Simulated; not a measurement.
# Rb2Al2F8, a composed functional: a self-consistent calculation at fixed positions

Program: an electronic-structure code (development build), plane waves with its own PAW datasets. The cell is a slab in vacuum. It was generated, and needn't be a real material.

## Input

Lengths are in Å, energies in eV and positions fractional. Keys for the starting density, mixing and convergence are left out.

```yaml
crystal:
  lattice:
    - [5.029304, 0.0, 0.0]
    - [-0.276741, 4.908313, 0.0]
    - [0.0, 0.0, 21.92790768]
  atoms:
    - { symbol: Rb, position: [0.026213, 0.488742, 0.39465414] }
    - { symbol: Rb, position: [0.490733, 0.993493, 0.38763388] }
    - { symbol: Al, position: [0.976401, 0.947476, 0.53007917] }
    - { symbol: Al, position: [0.497809, 0.456157, 0.52822874] }
    - { symbol: F, position: [0.225922, 0.672904, 0.53223857] }
    - { symbol: F, position: [0.265687, 0.186395, 0.53386134] }
    - { symbol: F, position: [0.752728, 0.222403, 0.53328202] }
    - { symbol: F, position: [0.715512, 0.734136, 0.52589046] }
    - { symbol: F, position: [0.024659, 0.947084, 0.6072234] }
    - { symbol: F, position: [0.516969, 0.463152, 0.45495205] }
    - { symbol: F, position: [0.005909, 0.974822, 0.45286786] }
    - { symbol: F, position: [0.502296, 0.459003, 0.61236612] }
kpoints:
  mp_grid: { grid: [4, 4, 1], shift: [0.0, 0.5, 0.0] }
magnetization:
  spin_polarized: false
scf:
  occupations: { method: cold, width: 0.0285 }
  lower_state_search: "off"
hamiltonian:
  pseudopotentials: { kind: paw }
  xc: { exchange: b88, correlation: lyp }
efield:
  axis: 3
  dipole_correction: true
basis:
  ecutwfc: 420
```

## Result

- Free energy: -14137.4058 eV per cell, -1178.1172 eV per atom (its zero depends on the PAW datasets)
- Energy extrapolated to zero smearing: -14137.4060 eV per cell
- Valence electrons: 80
- k-points at the start of the run: 8
- Spin: not polarised

Electrons near each atom are the smooth valence density's integral over a sphere (radii in Å: Rb 1.40, Al 1.40, F 0.96). The spheres may overlap, only waves up to 11 Å⁻¹ are summed, and the values aren't ionic charges.

| Atom | Electrons |
|---|---|
| Rb 1 | 7.46 |
| Rb 2 | 7.45 |
| Al 3 | 5.80 |
| Al 4 | 6.22 |
| F 5 | 6.82 |
| F 6 | 6.86 |
| F 7 | 6.85 |
| F 8 | 6.93 |
| F 9 | 6.67 |
| F 10 | 6.84 |
| F 11 | 6.80 |
| F 12 | 6.59 |

Long-wave Fourier components of the smooth valence density, as its integral over the cell times exp(-iG·r), in electrons:

| h k l | d, Å | Re | Im |
|---|---|---|---|
| 0 0 1 | 21.928 | -70.7 | 0.56 |
| 0 0 2 | 10.964 | 47.6 | -2.51 |
| 0 0 3 | 7.309 | -21.3 | 5.46 |
| 0 0 4 | 5.482 | 1.68 | -8.01 |
| 1 0 0 | 5.021 | -1.04 | -1.81 |
| 0 1 0 | 4.908 | -0.08 | -0.32 |
| 1 0 1 | 4.895 | 0.78 | 1.10 |
| 1 0 -1 | 4.895 | 0.66 | 1.41 |
| 0 1 1 | 4.790 | 0.03 | -0.21 |
| 0 1 -1 | 4.790 | 0.24 | 0.75 |
| 1 0 2 | 4.565 | -0.34 | 0.49 |
| 1 0 -2 | 4.565 | 0.17 | -0.23 |
| 0 1 2 | 4.480 | -0.14 | 0.23 |
| 0 1 -2 | 4.480 | -0.39 | -0.49 |

This state isn't known to be the ground state.
